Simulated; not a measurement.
# Sb4V2O10, r2SCAN: a self-consistent calculation at fixed positions

Program: an electronic-structure code (development build), plane waves with its own PAW datasets. The cell is strained, with displaced atoms. It was generated, and needn't be a real material.

## Input

Lengths are in Å, energies in eV and positions fractional. Keys for the starting density, mixing and convergence are left out.

```yaml
crystal:
  lattice:
    - [9.30124474, 2.4738579, -0.03956446]
    - [9.26423881, -2.33495052, -0.05036561]
    - [0.53690579, -0.00853366, -5.51572129]
  atoms:
    - { symbol: Sb, position: [0.88253636, 0.43998293, 0.84660491] }
    - { symbol: Sb, position: [0.56133908, 0.11563772, 0.65048411] }
    - { symbol: Sb, position: [0.12284096, 0.55421238, 0.14905684] }
    - { symbol: Sb, position: [0.44726336, 0.87716648, 0.35173039] }
    - { symbol: V, position: [0.3692674, 0.63253552, 0.74919823] }
    - { symbol: V, position: [0.63087252, 0.36899798, 0.25233015] }
    - { symbol: O, position: [0.04143682, 0.95546257, 0.74558258] }
    - { symbol: O, position: [0.96234696, 0.03917754, 0.2531801] }
    - { symbol: O, position: [0.56686112, 0.5773615, 0.98079615] }
    - { symbol: O, position: [0.42519122, 0.43314851, 0.52156991] }
    - { symbol: O, position: [0.43123984, 0.42460042, 0.0250773] }
    - { symbol: O, position: [0.57658985, 0.56821711, 0.4787316] }
    - { symbol: O, position: [0.62595651, 0.78632577, 0.65047179] }
    - { symbol: O, position: [0.20892407, 0.37698043, 0.85279241] }
    - { symbol: O, position: [0.38108781, 0.20678669, 0.35115349] }
    - { symbol: O, position: [0.79143487, 0.62219143, 0.1465613] }
kpoints:
  mp_grid: { grid: [4, 4, 3], shift: [0.0, 0.5, 0.5] }
magnetization:
  spin_polarized: false
scf:
  occupations: { method: fermi_dirac }
  lower_state_search: "off"
hamiltonian:
  pseudopotentials: { kind: paw }
  xc: r2scan
basis:
  ecutwfc: 500
```

## Result

- Free energy: -37519.1554 eV per cell, -2344.9472 eV per atom (its zero depends on the PAW datasets)
- Energy extrapolated to zero smearing: -37519.0847 eV per cell
- Valence electrons: 146
- k-points at the start of the run: 24
- Spin: not polarised

Electrons near each atom are the smooth valence density's integral over a sphere (radii in Å: Sb 1.40, V 1.40, O 0.95). The spheres may overlap, only waves up to 11 Å⁻¹ are summed, and the values aren't ionic charges.

| Atom | Electrons |
|---|---|
| Sb 1 | 13.25 |
| Sb 2 | 13.18 |
| Sb 3 | 13.27 |
| Sb 4 | 13.26 |
| V 5 | 13.70 |
| V 6 | 13.61 |
| O 7 | 5.77 |
| O 8 | 5.74 |
| O 9 | 5.74 |
| O 10 | 5.76 |
| O 11 | 5.75 |
| O 12 | 5.77 |
| O 13 | 5.78 |
| O 14 | 5.75 |
| O 15 | 5.77 |
| O 16 | 5.75 |

Long-wave Fourier components of the smooth valence density, as its integral over the cell times exp(-iG·r), in electrons:

| h k l | d, Å | Re | Im |
|---|---|---|---|
| 1 1 0 | 9.234 | 5.96 | -0.12 |
| 0 0 1 | 5.513 | -0.54 | 0.12 |
| 1 1 1 | 4.961 | -0.17 | 0.14 |
| 1 0 0 | 4.671 | -32.5 | 0.33 |
| 0 1 0 | 4.636 | -32.4 | 0.38 |
| 2 2 0 | 4.617 | 8.53 | 0.04 |
| 1 1 -1 | 4.535 | -0.84 | 0.47 |
| 2 1 0 | 3.818 | 13.1 | -0.35 |
| 1 2 0 | 3.761 | 12.9 | 0.61 |
| 2 2 1 | 3.731 | -0.54 | -0.55 |
| 1 0 1 | 3.602 | 26.1 | -0.15 |
| 0 1 1 | 3.602 | -26.8 | -0.02 |
| 1 0 -1 | 3.527 | 23.1 | -1.29 |
| 0 1 -1 | 3.497 | -22.6 | -0.55 |

This state isn't known to be the ground state.
